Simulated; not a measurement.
# RuSr2AsH5, r2SCAN: a self-consistent calculation at fixed positions

Program: an electronic-structure code (development build), plane waves with its own PAW datasets. The cell is a crystal's, with a point defect. It was generated, and needn't be a real material.

## Input

Lengths are in Å, energies in eV and positions fractional. Keys for the starting density, mixing and convergence are left out.

```yaml
crystal:
  lattice:
    - [0.030831, 4.008807, 4.057919]
    - [4.184339, -0.052504, 4.141255]
    - [4.076938, 3.984742, 0.054897]
  atoms:
    - { symbol: Ru, position: [0.000105, 0.000301, 0.992466] }
    - { symbol: Sr, position: [0.233478, 0.252601, 0.255473] }
    - { symbol: Sr, position: [0.749228, 0.748757, 0.746973] }
    - { symbol: As, position: [0.78495, 0.211881, 0.216459] }
    - { symbol: H, position: [0.212066, 0.789056, 0.207431] }
    - { symbol: H, position: [0.219096, 0.775422, 0.75122] }
    - { symbol: H, position: [0.777641, 0.231723, 0.781589] }
    - { symbol: H, position: [0.22675, 0.21577, 0.789597] }
    - { symbol: H, position: [0.771021, 0.771623, 0.237268] }
kpoints:
  mp_grid: { grid: [4, 4, 4], shift: [0.5, 0.0, 0.5] }
magnetization:
  spin_polarized: false
scf:
  occupations: { method: fermi_dirac }
  lower_state_search: "off"
hamiltonian:
  pseudopotentials: { kind: paw }
  xc: r2scan
basis:
  ecutwfc: 500
```

## Result

- Free energy: -17944.1592 eV per cell, -1993.7955 eV per atom (its zero depends on the PAW datasets)
- Energy extrapolated to zero smearing: -17944.1307 eV per cell
- Valence electrons: 56
- k-points at the start of the run: 32
- Spin: not polarised

Electrons near each atom are the smooth valence density's integral over a sphere (radii in Å: Ru 1.40, Sr 1.40, As 1.40, H 0.66). The spheres may overlap, only waves up to 11 Å⁻¹ are summed, and the values aren't ionic charges.

| Atom | Electrons |
|---|---|
| Ru 1 | 16.56 |
| Sr 2 | 8.06 |
| Sr 3 | 8.05 |
| As 4 | 15.98 |
| H 5 | 0.67 |
| H 6 | 0.63 |
| H 7 | 0.66 |
| H 8 | 0.64 |
| H 9 | 0.62 |

Long-wave Fourier components of the smooth valence density, as its integral over the cell times exp(-iG·r), in electrons:

| h k l | d, Å | Re | Im |
|---|---|---|---|
| 0 1 0 | 4.792 | 16.6 | -11.5 |
| 1 1 1 | 4.710 | 16.3 | -10.8 |
| 1 0 0 | 4.665 | 17.0 | 11.5 |
| 0 0 1 | 4.628 | 15.7 | -10.8 |
| 0 1 1 | 4.113 | -8.63 | -4.38 |
| 1 1 0 | 4.070 | 12.6 | -0.53 |
| 1 0 1 | 4.022 | 12.7 | -0.18 |
| 1 2 1 | 2.943 | 9.00 | -3.82 |
| 1 -1 0 | 2.903 | 8.81 | 4.55 |
| 0 1 -1 | 2.870 | 26.0 | -0.29 |
| 2 1 1 | 2.852 | 25.8 | 1.48 |
| 1 1 2 | 2.849 | 8.47 | -3.31 |
| 1 0 -1 | 2.846 | 8.36 | 3.95 |
| 0 2 1 | 2.511 | 2.93 | 6.42 |

This state isn't known to be the ground state.
